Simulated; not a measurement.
# Ce2Sn4Ni4, a composed functional: a self-consistent calculation at fixed positions

Program: an electronic-structure code (development build), plane waves with its own PAW datasets. The cell is strained, with displaced atoms. It was generated, and needn't be a real material.

## Input

Lengths are in Å, energies in eV and positions fractional. Keys for the starting density, mixing and convergence are left out.

```yaml
crystal:
  lattice:
    - [-2.218866, 6.705222, 5.160125]
    - [4.578701, 0.046473, 0.000678]
    - [2.311812, 2.201828, -5.07583]
  atoms:
    - { symbol: Ce, position: [0.98145, 0.083984, 0.980386] }
    - { symbol: Ce, position: [0.520426, 0.069955, 0.531618] }
    - { symbol: Sn, position: [0.176111, 0.351302, 0.465265] }
    - { symbol: Sn, position: [0.711554, 0.36142, 0.908154] }
    - { symbol: Sn, position: [0.31208, 0.656942, 0.059116] }
    - { symbol: Sn, position: [0.803527, 0.580615, 0.537366] }
    - { symbol: Ni, position: [0.376496, 0.27058, 0.836905] }
    - { symbol: Ni, position: [0.876008, 0.169533, 0.380999] }
    - { symbol: Ni, position: [0.120974, 0.765435, 0.688336] }
    - { symbol: Ni, position: [0.651012, 0.764595, 0.104197] }
kpoints:
  mp_grid: { grid: [3, 4, 4], shift: [0.5, 0.5, 0.0] }
magnetization:
  spin_polarized: false
scf:
  occupations: { method: fermi_dirac }
  lower_state_search: standard
hamiltonian:
  pseudopotentials: { kind: paw }
  xc: { exchange: r2scan, correlation: pbe }
basis:
  ecutwfc: 500
```

## Result

- Free energy: -60709.9841 eV per cell, -6070.9984 eV per atom (its zero depends on the PAW datasets)
- Energy extrapolated to zero smearing: -60709.7630 eV per cell
- Valence electrons: 152
- k-points at the start of the run: 24
- Spin: not polarised

Electrons near each atom are the smooth valence density's integral over a sphere (radii in Å: Ce 1.40, Sn 1.40, Ni 1.38). The spheres may overlap, only waves up to 11 Å⁻¹ are summed, and the values aren't ionic charges.

| Atom | Electrons |
|---|---|
| Ce 1 | 9.33 |
| Ce 2 | 9.28 |
| Sn 3 | 12.52 |
| Sn 4 | 12.74 |
| Sn 5 | 12.45 |
| Sn 6 | 12.77 |
| Ni 7 | 17.62 |
| Ni 8 | 17.69 |
| Ni 9 | 17.76 |
| Ni 10 | 17.62 |

Long-wave Fourier components of the smooth valence density, as the integral over the cell of the density times exp(-iG·r), in electrons:

| h k l | d, Å | Re | Im |
|---|---|---|---|
| 1 0 0 | 8.217 | 4.48 | 5.97 |
| 0 0 1 | 5.353 | 1.39 | 13.2 |
| 1 0 -1 | 5.097 | -46.2 | 1.15 |
| 0 1 0 | 4.176 | -6.76 | -7.27 |
| 1 -1 -1 | 4.176 | -30.2 | 10.2 |
| 2 0 0 | 4.109 | -20.8 | 1.32 |
| 1 0 1 | 4.052 | -4.34 | -2.28 |
| 0 1 1 | 4.018 | 2.16 | 5.72 |
| 1 -1 0 | 3.954 | 3.69 | 4.50 |
| 2 0 -1 | 3.734 | -9.16 | -4.54 |
| 1 1 0 | 3.528 | 5.52 | 3.67 |
| 2 -1 -1 | 3.484 | -20.4 | 6.04 |
| 1 1 1 | 3.225 | -11.6 | -0.51 |
| 2 -1 0 | 3.159 | -12.2 | 7.99 |

This state isn't known to be the ground state. Spin polarisation was switched off, and a magnetic state may lie much lower.
